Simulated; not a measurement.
# RuNaO2, a composed functional: a self-consistent calculation at fixed positions

Program: an electronic-structure code (development build), plane waves with its own PAW datasets. The cell is strained, with displaced atoms. It was generated, and needn't be a real material.

## Input

Lengths are in Å, energies in eV and positions fractional. Keys for the starting density, mixing and convergence are left out.

```yaml
crystal:
  lattice:
    - [1.531282, 2.654411, 0.067152]
    - [-1.500074, 2.636393, 0.030507]
    - [0.056341, -1.660902, 5.46449]
  atoms:
    - { symbol: Ru, position: [0.49755, 0.526473, 0.515879] }
    - { symbol: Na, position: [0.968311, 0.010281, 0.985483] }
    - { symbol: O, position: [0.207216, 0.23018, 0.70868] }
    - { symbol: O, position: [0.775073, 0.746375, 0.284785] }
kpoints:
  mp_grid: { grid: [7, 7, 4], shift: [0.0, 0.0, 0.5] }
magnetization:
  spin_polarized: false
scf:
  occupations: { method: fermi_dirac }
  lower_state_search: "off"
hamiltonian:
  pseudopotentials: { kind: paw }
  xc: { exchange: { slater: 0.3, rpw86: 0.7 }, correlation: pbe }
basis:
  ecutwfc: 420
```

## Result

- Free energy: -8471.1522 eV per cell, -2117.7880 eV per atom (its zero depends on the PAW datasets)
- Energy extrapolated to zero smearing: -8471.0801 eV per cell
- Valence electrons: 37
- k-points at the start of the run: 98
- Spin: not polarised

Electrons near each atom are the smooth valence density's integral over a sphere (radii in Å: Ru 1.40, Na 1.40, O 0.95). The spheres may overlap, only waves up to 11 Å⁻¹ are summed, and the values aren't ionic charges.

| Atom | Electrons |
|---|---|
| Ru 1 | 15.36 |
| Na 2 | 8.54 |
| O 3 | 5.72 |
| O 4 | 5.62 |

Long-wave Fourier components of the smooth valence density, as the integral over the cell of the density times exp(-iG·r), in electrons:

| h k l | d, Å | Re | Im |
|---|---|---|---|
| 0 0 1 | 5.493 | -8.04 | 1.98 |
| 0 0 2 | 2.747 | 7.41 | -0.91 |
| 1 0 0 | 2.625 | -0.54 | 1.21 |
| 1 1 -1 | 2.596 | -2.27 | 0.66 |
| 0 1 0 | 2.583 | -1.54 | 0.98 |
| 1 1 0 | 2.545 | 6.62 | -1.39 |
| 0 1 -1 | 2.496 | 6.40 | -1.89 |
| 1 0 -1 | 2.488 | 6.26 | 1.31 |
| 1 0 1 | 2.265 | 18.8 | 1.53 |
| 0 1 1 | 2.207 | 18.7 | -1.03 |
| 1 1 -2 | 2.189 | 18.8 | 0.65 |
| 1 1 1 | 2.100 | 2.25 | 3.26 |
| 0 1 -2 | 2.052 | 1.68 | -1.43 |
| 1 0 -2 | 2.023 | 1.07 | -1.15 |

This state isn't known to be the ground state.
